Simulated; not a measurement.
# LaFe2Si2, r2SCAN: a self-consistent calculation at fixed positions

Program: an electronic-structure code (development build), plane waves with its own PAW datasets. The cell is a known structure type with other elements put in, then strained and with its atoms displaced. It was generated, and needn't be a real material.

## Input

Lengths are in Å, energies in eV and positions fractional. Keys for the starting density, mixing and convergence are left out.

```yaml
crystal:
  lattice:
    - [-0.000327, 3.937538, -0.000153]
    - [3.943228, -0.000327, -0.001145]
    - [1.972979, 1.96881, -5.250969]
  atoms:
    - { symbol: La, position: [0.996426, 0.003865, 0.998308] }
    - { symbol: Fe, position: [0.749192, 0.254654, 0.49566] }
    - { symbol: Fe, position: [0.245266, 0.748354, 0.50308] }
    - { symbol: Si, position: [0.37635, 0.390227, 0.234912] }
    - { symbol: Si, position: [0.615966, 0.622836, 0.752813] }
kpoints:
  mp_grid: { grid: [5, 5, 4], shift: [0.5, 0.0, 0.0] }
magnetization:
  spin_polarized: false
scf:
  occupations: { method: fermi_dirac, width: 0.1043 }
  lower_state_search: "off"
hamiltonian:
  pseudopotentials: { kind: paw }
  xc: r2scan
basis:
  ecutwfc: 500
```

## Result

- Free energy: -16515.8546 eV per cell, -3303.1709 eV per atom (its zero depends on the PAW datasets)
- Energy extrapolated to zero smearing: -16515.7405 eV per cell
- Valence electrons: 51
- k-points at the start of the run: 51
- Spin: not polarised

Electrons near each atom are the smooth valence density's integral over a sphere (radii in Å: La 1.40, Fe 1.40, Si 1.40). The spheres may overlap, only waves up to 11 Å⁻¹ are summed, and the values aren't ionic charges.

| Atom | Electrons |
|---|---|
| La 1 | 8.30 |
| Fe 2 | 15.89 |
| Fe 3 | 15.90 |
| Si 4 | 3.70 |
| Si 5 | 3.75 |

Long-wave Fourier components of the smooth valence density, as its integral over the cell times exp(-iG·r), in electrons:

| h k l | d, Å | Re | Im |
|---|---|---|---|
| 0 0 1 | 5.250 | -20.6 | -0.02 |
| 0 1 1 | 3.692 | 2.89 | -0.07 |
| 0 1 0 | 3.691 | 2.34 | -0.02 |
| 1 0 1 | 3.687 | 3.22 | 0.03 |
| 1 0 0 | 3.687 | 3.22 | 0.07 |
| 1 -1 0 | 2.787 | -16.7 | -0.31 |
| 1 1 1 | 2.786 | -16.7 | -0.19 |
| 0 0 2 | 2.625 | 22.6 | 0.11 |
| 0 1 2 | 2.619 | 4.54 | 0.02 |
| 0 1 -1 | 2.617 | 4.82 | -0.19 |
| 1 0 2 | 2.616 | 3.21 | 0.21 |
| 1 0 -1 | 2.616 | 3.18 | 0.01 |
| 1 -1 -1 | 2.462 | 22.7 | 0.55 |
| 1 1 2 | 2.462 | 22.7 | 0.37 |

This state isn't known to be the ground state.
